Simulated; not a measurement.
# Ag2Pt2N4, r2SCAN: a self-consistent calculation at fixed positions

Program: an electronic-structure code (development build), plane waves with its own PAW datasets. The cell is a known structure type with other elements put in, at an estimated volume. It was generated, and needn't be a real material.

## Input

Lengths are in Å, energies in eV and positions fractional. Keys for the starting density, mixing and convergence are left out.

```yaml
crystal:
  lattice:
    - [3.030562, 0.0, 0.0]
    - [-1.515276, 2.624549, 0.0]
    - [0.0, 0.0, 10.984334]
  atoms:
    - { symbol: Ag, position: [0.0, 0.0, 0.0] }
    - { symbol: Ag, position: [0.0, 0.0, 0.5] }
    - { symbol: Pt, position: [0.33333, 0.66667, 0.75] }
    - { symbol: Pt, position: [0.66666, 0.33333, 0.25] }
    - { symbol: "N", position: [0.33333, 0.66667, 0.1384] }
    - { symbol: "N", position: [0.66666, 0.33333, 0.6384] }
    - { symbol: "N", position: [0.33333, 0.66667, 0.3616] }
    - { symbol: "N", position: [0.66667, 0.33334, 0.8616] }
kpoints:
  mp_grid: { grid: [7, 7, 2], shift: [0.0, 0.0, 0.0] }
magnetization:
  spin_polarized: false
scf:
  occupations: { method: fermi_dirac }
  lower_state_search: "off"
hamiltonian:
  pseudopotentials: { kind: paw }
  xc: r2scan
basis:
  ecutwfc: 500
```

## Result

- Free energy: -41808.7708 eV per cell, -5226.0964 eV per atom (its zero depends on the PAW datasets)
- Energy extrapolated to zero smearing: -41808.6903 eV per cell
- Valence electrons: 94
- k-points at the start of the run: 16
- Spin: not polarised

Electrons near each atom are the smooth valence density's integral over a sphere (radii in Å: Ag 1.40, Pt 1.40, N 1.02). The spheres may overlap, only waves up to 11 Å⁻¹ are summed, and the values aren't ionic charges.

| Atom | Electrons |
|---|---|
| Ag 1 | 18.22 |
| Ag 2 | 18.22 |
| Pt 3 | 17.31 |
| Pt 4 | 17.31 |
| N 5 | 4.81 |
| N 6 | 4.81 |
| N 7 | 4.81 |
| N 8 | 4.81 |

Long-wave Fourier components of the smooth valence density, as its integral over the cell times exp(-iG·r), in electrons:

| h k l | d, Å | Re | Im |
|---|---|---|---|
| 0 0 2 | 5.492 | -0.13 | 0.00 |
| 0 0 4 | 2.746 | 31.8 | 0.00 |
| 0 1 0 | 2.624 | 7.43 | 0.00 |
| 1 0 0 | 2.624 | 7.43 | 0.00 |
| 1 -1 0 | 2.624 | 7.43 | 0.00 |
| 0 1 1 | 2.553 | -8.20 | 0.00 |
| 0 1 -1 | 2.553 | 8.20 | 0.00 |
| 1 0 1 | 2.553 | 8.20 | 0.00 |
| 1 0 -1 | 2.553 | -8.20 | 0.00 |
| 1 -1 1 | 2.553 | -8.20 | 0.00 |
| 1 -1 -1 | 2.553 | 8.20 | 0.00 |
| 0 1 2 | 2.368 | 29.8 | 0.00 |
| 0 1 -2 | 2.368 | 29.8 | 0.00 |
| 1 0 2 | 2.368 | 29.8 | 0.00 |

This state isn't known to be the ground state.
